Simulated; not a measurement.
# Rh3O6, PBE +U: a self-consistent calculation at fixed positions

Program: an electronic-structure code (development build), plane waves with its own PAW datasets. The cell is a known structure type with other elements put in, at an estimated volume. It was generated, and needn't be a real material.

## Input

Lengths are in Å, energies in eV and positions fractional. Keys for the starting density, mixing and convergence are left out.

```yaml
crystal:
  lattice:
    - [4.84119825, 0.0, 0.0]
    - [-2.42059863, 4.19260302, 0.0]
    - [0.0, 0.0, 5.36196459]
  atoms:
    - { symbol: Rh, position: [0.4602, 0.0, 0.6667] }
    - { symbol: Rh, position: [0.0, 0.4602, 0.33337] }
    - { symbol: Rh, position: [0.5398, 0.5398, 3.0e-05] }
    - { symbol: O, position: [0.4259, 0.2771, 0.788] }
    - { symbol: O, position: [0.7229, 0.1488, 0.45467] }
    - { symbol: O, position: [0.8512, 0.5741, 0.12133] }
    - { symbol: O, position: [0.2771, 0.4259, 0.212] }
    - { symbol: O, position: [0.1488, 0.7229, 0.54533] }
    - { symbol: O, position: [0.5741, 0.8512, 0.87867] }
kpoints:
  mp_grid: { grid: [4, 4, 4], shift: [0.0, 0.0, 0.0] }
magnetization:
  spin_polarized: false
scf:
  occupations: { method: fermi_dirac }
hamiltonian:
  pseudopotentials: { kind: paw }
  xc: pbe
  hubbard:
    projectors: all-electron-ortho-atomic
    sites:
      - { species: Rh, l: d, u_eff: 0.64 }
      - { species: O, l: p, u_eff: 0.0 }
    v: [{ species: [Rh, O], l: [d, p], v: 0.61, r_cut: 1.887 }]
basis:
  ecutwfc: 420
```

## Result

- Free energy: -22575.8492 eV per cell, -2508.4277 eV per atom (its zero depends on the PAW datasets)
- Energy extrapolated to zero smearing: -22575.7855 eV per cell
- Valence electrons: 87
- k-points at the start of the run: 14
- Spin: not polarised

Electrons near each atom are the smooth valence density's integral over a sphere (radii in Å: Rh 1.40, O 0.95). The spheres may overlap, only waves up to 11 Å⁻¹ are summed, and the values aren't ionic charges.

| Atom | Electrons |
|---|---|
| Rh 1 | 20.89 |
| Rh 2 | 20.89 |
| Rh 3 | 20.89 |
| O 4 | 6.49 |
| O 5 | 6.49 |
| O 6 | 6.49 |
| O 7 | 6.49 |
| O 8 | 6.49 |
| O 9 | 6.49 |

Long-wave Fourier components of the smooth valence density, as its integral over the cell times exp(-iG·r), in electrons:

| h k l | d, Å | Re | Im |
|---|---|---|---|
| 1 0 0 | 4.193 | -17.0 | 0.00 |
| 1 -1 0 | 4.193 | -17.0 | 0.00 |
| 0 1 0 | 4.193 | -17.0 | 0.00 |
| 1 0 1 | 3.303 | -11.8 | -20.4 |
| 1 0 -1 | 3.303 | -18.8 | 32.5 |
| 1 -1 1 | 3.303 | 37.5 | -0.01 |
| 1 -1 -1 | 3.303 | 23.5 | 0.00 |
| 0 1 1 | 3.303 | -18.8 | 32.5 |
| 0 1 -1 | 3.303 | -11.8 | -20.4 |
| 1 1 0 | 2.421 | -12.9 | 1.05 |
| 1 -2 0 | 2.421 | -12.9 | 1.05 |
| 2 -1 0 | 2.421 | -12.9 | -1.05 |
| 1 0 2 | 2.259 | -7.98 | 13.8 |
| 1 0 -2 | 2.259 | 1.52 | 2.62 |

This state isn't known to be the ground state.
